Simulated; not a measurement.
# Mg3CuZr2, r2SCAN: a self-consistent calculation at fixed positions

Program: an electronic-structure code (development build), plane waves with its own PAW datasets. The cell is disordered. It was generated, and needn't be a real material.

## Input

Lengths are in Å, energies in eV and positions fractional. Keys for the starting density, mixing and convergence are left out.

```yaml
crystal:
  lattice:
    - [3.910056, -0.535507, -0.225119]
    - [0.832552, 4.969018, 0.196419]
    - [-0.24453, 0.645544, 5.227084]
  atoms:
    - { symbol: Mg, position: [0.788212, 0.807648, 0.457471] }
    - { symbol: Cu, position: [0.301576, 0.531611, 0.600447] }
    - { symbol: Zr, position: [0.336736, 0.011497, 0.722419] }
    - { symbol: Zr, position: [0.693745, 0.331949, 0.305147] }
    - { symbol: Mg, position: [0.892761, 0.76303, 0.009362] }
    - { symbol: Mg, position: [0.843395, 0.336817, 0.824741] }
kpoints:
  mp_grid: { grid: [5, 4, 4], shift: [0.5, 0.0, 0.0] }
magnetization:
  spin_polarized: false
scf:
  occupations: { method: fermi_dirac }
  lower_state_search: "off"
hamiltonian:
  pseudopotentials: { kind: paw }
  xc: r2scan
basis:
  ecutwfc: 500
```

## Result

- Free energy: -20794.5360 eV per cell, -3465.7560 eV per atom (its zero depends on the PAW datasets)
- Energy extrapolated to zero smearing: -20794.4595 eV per cell
- Valence electrons: 73
- k-points at the start of the run: 42
- Spin: not polarised

Electrons near each atom are the smooth valence density's integral over a sphere (radii in Å: Mg 1.40, Cu 1.40, Zr 1.40). The spheres may overlap, only waves up to 11 Å⁻¹ are summed, and the values aren't ionic charges.

| Atom | Electrons |
|---|---|
| Mg 1 | 9.62 |
| Cu 2 | 19.02 |
| Zr 3 | 10.38 |
| Zr 4 | 10.25 |
| Mg 5 | 9.41 |
| Mg 6 | 9.62 |

Long-wave Fourier components of the smooth valence density, as its integral over the cell times exp(-iG·r), in electrons:

| h k l | d, Å | Re | Im |
|---|---|---|---|
| 0 0 1 | 5.171 | -14.5 | 15.6 |
| 0 1 0 | 4.978 | -12.9 | 4.03 |
| 1 0 0 | 3.921 | 0.70 | 4.70 |
| 0 1 1 | 3.904 | 9.67 | -5.15 |
| 0 1 -1 | 3.336 | 7.03 | 0.89 |
| 1 0 -1 | 3.330 | -5.28 | 12.2 |
| 1 1 0 | 3.152 | 3.01 | 10.4 |
| 1 -1 0 | 3.013 | 0.09 | 0.65 |
| 1 0 1 | 2.952 | 25.4 | 9.46 |
| 1 -1 -1 | 2.850 | 3.05 | -8.47 |
| 1 1 -1 | 2.693 | -6.84 | -10.2 |
| 1 1 1 | 2.690 | -0.94 | -8.82 |
| 0 0 2 | 2.586 | 4.18 | -3.61 |
| 0 2 0 | 2.489 | 0.17 | 9.14 |

This state isn't known to be the ground state.
